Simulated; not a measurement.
# Rh4La2, a composed functional: a self-consistent calculation at fixed positions

Program: an electronic-structure code (development build), plane waves with its own PAW datasets. The cell matches entry 1523500 of the Crystallography Open Database, at 0.984 times its volume per atom.

## Input

Lengths are in Å, energies in eV and positions fractional. Keys for the starting density, mixing and convergence are left out.

```yaml
crystal:
  lattice:
    - [0.0, 3.80286561, 3.80286561]
    - [3.80286561, 0.0, 3.80286561]
    - [3.80286561, 3.80286561, 0.0]
  atoms:
    - { symbol: Rh, position: [0.625, 0.625, 0.625] }
    - { symbol: Rh, position: [0.125, 0.625, 0.625] }
    - { symbol: Rh, position: [0.625, 0.625, 0.125] }
    - { symbol: Rh, position: [0.625, 0.125, 0.625] }
    - { symbol: La, position: [0.0, 0.0, 0.0] }
    - { symbol: La, position: [0.25, 0.25, 0.25] }
kpoints:
  mp_grid: { grid: [4, 4, 4], shift: [0.0, 0.0, 0.0] }
magnetization:
  spin_polarized: false
scf:
  occupations: { method: fermi_dirac }
  lower_state_search: "off"
hamiltonian:
  pseudopotentials: { kind: paw }
  xc: { exchange: pbe, correlation: lyp }
basis:
  ecutwfc: 420
```

## Result

- Free energy: -38092.9141 eV per cell, -6348.8190 eV per atom (its zero depends on the PAW datasets)
- Energy extrapolated to zero smearing: -38092.8436 eV per cell
- Valence electrons: 90
- k-points at the start of the run: 8
- Spin: not polarised

Electrons near each atom are the smooth valence density's integral over a sphere (radii in Å: Rh 1.40, La 1.40). The spheres may overlap, only waves up to 11 Å⁻¹ are summed, and the values aren't ionic charges.

| Atom | Electrons |
|---|---|
| Rh 1 | 16.42 |
| Rh 2 | 16.42 |
| Rh 3 | 16.42 |
| Rh 4 | 16.42 |
| La 5 | 8.42 |
| La 6 | 8.42 |

Long-wave Fourier components of the smooth valence density, as its integral over the cell times exp(-iG·r), in electrons:

| h k l | d, Å | Re | Im |
|---|---|---|---|
| 0 0 1 | 4.391 | -12.6 | 12.6 |
| 0 1 0 | 4.391 | -12.6 | 12.6 |
| 1 0 0 | 4.391 | -12.6 | 12.6 |
| 1 1 1 | 4.391 | -12.6 | -12.6 |
| 0 1 -1 | 2.689 | 6.40 | 0.00 |
| 1 0 -1 | 2.689 | 6.40 | 0.00 |
| 1 1 2 | 2.689 | 6.40 | 0.00 |
| 1 -1 0 | 2.689 | 6.40 | 0.00 |
| 1 2 1 | 2.689 | 6.40 | 0.00 |
| 2 1 1 | 2.689 | 6.40 | 0.00 |
| 0 1 2 | 2.293 | 13.7 | 13.7 |
| 0 2 1 | 2.293 | 13.7 | 13.7 |
| 1 0 2 | 2.293 | 13.7 | 13.7 |
| 1 1 -1 | 2.293 | 13.7 | -13.7 |

This state isn't known to be the ground state.
